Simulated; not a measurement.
# Se, a composed functional: a self-consistent calculation at fixed positions

Program: an electronic-structure code (development build), plane waves with its own PAW datasets. The system is an isolated atom, molecule or cluster in a periodic box.

## Input

Lengths are in Å, energies in eV and positions fractional. Keys for the starting density, mixing and convergence are left out.

```yaml
crystal:
  lattice:
    - [9.982165, 0.0, 0.0]
    - [0.0, 10.021096, 0.0]
    - [0.0, 0.0, 9.400736]
  atoms:
    - { symbol: Se, position: [0.101446, 0.920174, 0.538254] }
kpoints:
  mp_grid: { grid: [1, 1, 1], shift: [0.0, 0.0, 0.0] }
magnetization:
  spin_polarized: false
scf:
  occupations: { method: fermi_dirac }
  lower_state_search: "off"
hamiltonian:
  pseudopotentials: { kind: paw }
  xc: { exchange: r2scan, correlation: pbesol }
basis:
  ecutwfc: 500
```

## Result

- Free energy: -5480.3484 eV per cell, -5480.3484 eV per atom (its zero depends on the PAW datasets)
- Energy extrapolated to zero smearing: -5480.1575 eV per cell
- Valence electrons: 16
- k-points at the start of the run: 1
- Spin: not polarised

Electrons near each atom are the smooth valence density's integral over a sphere (radii in Å: Se 1.40). The spheres may overlap, only waves up to 11 Å⁻¹ are summed, and the values aren't ionic charges.

| Atom | Electrons |
|---|---|
| Se 1 | 14.48 |

Long-wave Fourier components of the smooth valence density, as its integral over the cell times exp(-iG·r), in electrons:

| h k l | d, Å | Re | Im |
|---|---|---|---|
| 0 1 0 | 10.021 | 13.4 | 7.37 |
| 1 0 0 | 9.982 | 12.3 | -9.11 |
| 0 0 1 | 9.401 | -14.8 | 3.63 |
| 1 1 0 | 7.072 | 14.6 | -1.99 |
| 1 -1 0 | 7.072 | 6.15 | -13.4 |
| 0 1 1 | 6.856 | -14.1 | -3.78 |
| 0 1 -1 | 6.856 | -10.8 | -9.88 |
| 1 0 1 | 6.844 | -9.34 | 11.2 |
| 1 0 -1 | 6.844 | -13.5 | 5.65 |
| 1 1 1 | 5.652 | -13.1 | 5.17 |
| 1 1 -1 | 5.652 | -14.0 | -1.47 |
| 1 -1 1 | 5.652 | -2.67 | 13.8 |
| 1 -1 -1 | 5.652 | -8.75 | 11.0 |
| 0 2 0 | 5.011 | 7.31 | 11.5 |

This state isn't known to be the ground state.
